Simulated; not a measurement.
# Cs3Ga9, LDA: a self-consistent calculation at fixed positions

Program: an electronic-structure code (development build), plane waves with its own PAW datasets. The cell matches entry 1525535 of the Crystallography Open Database, at 0.968 times its volume per atom.

## Input

Lengths are in Å, energies in eV and positions fractional. Keys for the starting density, mixing and convergence are left out.

```yaml
crystal:
  lattice:
    - [-3.16176893, 3.16176893, 7.82850624]
    - [3.16176893, -3.16176893, 7.82850624]
    - [3.16176893, 3.16176893, -7.82850624]
  atoms:
    - { symbol: Cs, position: [0.0, 0.0, 0.0] }
    - { symbol: Ga, position: [0.606, 0.299, 0.693] }
    - { symbol: Ga, position: [0.701, 0.394, 0.307] }
    - { symbol: Ga, position: [0.606, 0.913, 0.307] }
    - { symbol: Ga, position: [0.087, 0.394, 0.693] }
    - { symbol: Ga, position: [0.5, 0.5, 0.0] }
    - { symbol: Ga, position: [0.776, 0.562, 0.786] }
    - { symbol: Ga, position: [0.438, 0.224, 0.214] }
    - { symbol: Ga, position: [0.776, 0.99, 0.214] }
    - { symbol: Ga, position: [0.01, 0.224, 0.786] }
    - { symbol: Cs, position: [0.367, 0.867, 0.5] }
    - { symbol: Cs, position: [0.133, 0.633, 0.5] }
kpoints:
  mp_grid: { grid: [3, 3, 4], shift: [0.0, 0.0, 0.5] }
magnetization:
  spin_polarized: false
scf:
  occupations: { method: fermi_dirac }
hamiltonian:
  pseudopotentials: { kind: paw }
  xc: lda
basis:
  ecutwfc: 420
```

## Result

- Free energy: -49879.8147 eV per cell, -4156.6512 eV per atom (its zero depends on the PAW datasets)
- Energy extrapolated to zero smearing: -49879.7936 eV per cell
- Valence electrons: 144
- k-points at the start of the run: 12
- Spin: not polarised

Electrons near each atom are the smooth valence density's integral over a sphere (radii in Å: Cs 1.40, Ga 1.40). The spheres may overlap, only waves up to 11 Å⁻¹ are summed, and the values aren't ionic charges.

| Atom | Electrons |
|---|---|
| Cs 1 | 6.69 |
| Ga 2 | 12.03 |
| Ga 3 | 12.03 |
| Ga 4 | 12.03 |
| Ga 5 | 12.03 |
| Ga 6 | 12.06 |
| Ga 7 | 11.98 |
| Ga 8 | 11.98 |
| Ga 9 | 11.98 |
| Ga 10 | 11.98 |
| Cs 11 | 6.71 |
| Cs 12 | 6.71 |

Long-wave Fourier components of the smooth valence density, as its integral over the cell times exp(-iG·r), in electrons:

| h k l | d, Å | Re | Im |
|---|---|---|---|
| 1 1 -1 | 7.829 | -16.5 | 0.00 |
| 0 1 -1 | 5.863 | -12.4 | 27.6 |
| 0 1 0 | 5.863 | -12.4 | -27.6 |
| 1 0 0 | 5.863 | -12.4 | 27.6 |
| 1 0 -1 | 5.863 | -12.4 | -27.6 |
| 0 0 1 | 4.471 | 0.19 | 0.00 |
| 1 -1 0 | 4.471 | 0.19 | 0.00 |
| 1 2 -2 | 4.025 | -12.2 | 5.91 |
| 1 2 -1 | 4.025 | -12.2 | -5.90 |
| 2 1 -1 | 4.025 | -12.2 | 5.90 |
| 2 1 -2 | 4.025 | -12.2 | -5.91 |
| 2 2 -2 | 3.914 | 2.05 | 0.00 |
| 1 1 0 | 3.883 | 3.41 | 0.00 |
| 0 2 -1 | 3.883 | 3.42 | 0.00 |

This state isn't known to be the ground state.
